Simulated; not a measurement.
# WF, r2SCAN: a self-consistent calculation at fixed positions

Program: an electronic-structure code (development build), plane waves with its own PAW datasets. The cell is a known structure type with other elements put in, at an estimated volume. It was generated, and needn't be a real material.

## Input

Lengths are in Å, energies in eV and positions fractional. Keys for the starting density, mixing and convergence are left out.

```yaml
crystal:
  lattice:
    - [0.0, 2.22093989, 2.22093989]
    - [2.22093989, 0.0, 2.22093989]
    - [2.22093989, 2.22093989, 0.0]
  atoms:
    - { symbol: W, position: [0.0, 0.0, 0.0] }
    - { symbol: F, position: [0.5, 0.5, 0.5] }
kpoints:
  mp_grid: { grid: [7, 7, 7], shift: [0.0, 0.0, 0.0] }
magnetization:
  spin_polarized: false
scf:
  occupations: { method: fermi_dirac }
  lower_state_search: "off"
hamiltonian:
  pseudopotentials: { kind: paw }
  xc: r2scan
basis:
  ecutwfc: 500
```

## Result

- Free energy: -11201.5077 eV per cell, -5600.7538 eV per atom (its zero depends on the PAW datasets)
- Energy extrapolated to zero smearing: -11201.4788 eV per cell
- Valence electrons: 21
- k-points at the start of the run: 20
- Spin: not polarised

Electrons near each atom are the smooth valence density's integral over a sphere (radii in Å: W 1.40, F 0.96). The spheres may overlap, only waves up to 11 Å⁻¹ are summed, and the values aren't ionic charges.

| Atom | Electrons |
|---|---|
| W 1 | 12.46 |
| F 2 | 6.90 |

Long-wave Fourier components of the smooth valence density, as its integral over the cell times exp(-iG·r), in electrons:

| h k l | d, Å | Re | Im |
|---|---|---|---|
| 0 0 1 | 2.564 | 1.18 | 0.00 |
| 0 1 0 | 2.564 | 1.18 | 0.00 |
| 1 0 0 | 2.564 | 1.18 | 0.00 |
| 1 1 1 | 2.564 | 1.18 | 0.00 |
| 0 1 1 | 2.221 | 9.02 | 0.00 |
| 1 0 1 | 2.221 | 9.02 | 0.00 |
| 1 1 0 | 2.221 | 9.02 | 0.00 |
| 0 1 -1 | 1.570 | 5.17 | 0.00 |
| 1 0 -1 | 1.570 | 5.17 | 0.00 |
| 1 1 2 | 1.570 | 5.17 | 0.00 |
| 1 2 1 | 1.570 | 5.17 | 0.00 |
| 1 -1 0 | 1.570 | 5.17 | 0.00 |
| 2 1 1 | 1.570 | 5.17 | 0.00 |
| 1 1 -1 | 1.339 | -1.10 | 0.00 |

This state isn't known to be the ground state.
